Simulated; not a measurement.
# InKRb2F6, HSE06: a self-consistent calculation at fixed positions

Program: an electronic-structure code (development build), plane waves with its own PAW datasets. The cell is strained, with displaced atoms. It was generated, and needn't be a real material.

## Input

Lengths are in Å, energies in eV and positions fractional. Keys for the starting density, mixing and convergence are left out.

```yaml
crystal:
  lattice:
    - [-0.042079, 6.561232, -0.052387]
    - [6.554536, -0.042079, 0.0579]
    - [3.215197, 3.296701, -4.69435]
  atoms:
    - { symbol: In, position: [0.010167, 0.009632, 0.975777] }
    - { symbol: K, position: [0.513135, 0.491031, 0.007633] }
    - { symbol: Rb, position: [0.756416, 0.257386, 0.503716] }
    - { symbol: Rb, position: [0.253235, 0.741276, 0.518026] }
    - { symbol: F, position: [0.254303, 0.820923, 0.006489] }
    - { symbol: F, position: [0.792035, 0.738752, 0.997055] }
    - { symbol: F, position: [0.760018, 0.215084, 0.977817] }
    - { symbol: F, position: [0.205585, 0.269143, 0.991771] }
    - { symbol: F, position: [0.218903, 0.210549, 0.584859] }
    - { symbol: F, position: [0.783972, 0.761969, 0.427224] }
kpoints:
  mp_grid: { grid: [2, 2, 2], shift: [0, 0, 0] }
magnetization:
  spin_polarized: false
scf:
  occupations: { method: fermi_dirac }
hamiltonian:
  pseudopotentials: { kind: paw }
  xc: hse06
basis:
  ecutwfc: 420
```

## Result

The hybrid ran on the mesh above. Its free energy and density were then corrected to a 4×4×4 mesh, by adding the change that a PBE run showed between the two meshes.

- Free energy: -18539.1475 eV per cell, -1853.9148 eV per atom (its zero depends on the PAW datasets)
- Valence electrons: 82
- k-points at the start of the run: 8
- Spin: not polarised

Electrons near each atom are the smooth valence density's integral over a sphere (radii in Å: In 1.40, K 1.40, Rb 1.40, F 0.96). The spheres may overlap, only waves up to 11 Å⁻¹ are summed, and the values aren't ionic charges.

| Atom | Electrons |
|---|---|
| In 1 | 11.84 |
| K 2 | 7.89 |
| Rb 3 | 7.43 |
| Rb 4 | 7.43 |
| F 5 | 6.74 |
| F 6 | 6.73 |
| F 7 | 6.74 |
| F 8 | 6.73 |
| F 9 | 6.82 |
| F 10 | 6.72 |

Long-wave Fourier components of the smooth valence density, as its integral over the cell times exp(-iG·r), in electrons:

| h k l | d, Å | Re | Im |
|---|---|---|---|
| 0 1 0 | 5.419 | 7.66 | -1.26 |
| 1 0 1 | 5.418 | 10.3 | 1.69 |
| 1 0 0 | 5.339 | 9.81 | -0.04 |
| 0 1 1 | 5.331 | 12.0 | 0.66 |
| 0 0 1 | 4.696 | 18.7 | 3.53 |
| 1 -1 0 | 4.666 | 17.0 | -2.22 |
| 1 1 1 | 4.607 | 16.1 | -0.09 |
| 1 -1 1 | 3.350 | 12.0 | 0.00 |
| 1 1 0 | 3.291 | 11.3 | -3.77 |
| 1 1 2 | 3.287 | 11.9 | -1.98 |
| 2 0 1 | 3.280 | 12.6 | -2.82 |
| 0 2 1 | 3.277 | 14.2 | 3.27 |
| 1 -1 -1 | 3.272 | 13.0 | -1.06 |
| 0 1 -1 | 2.844 | -2.27 | -3.16 |

This state isn't known to be the ground state.
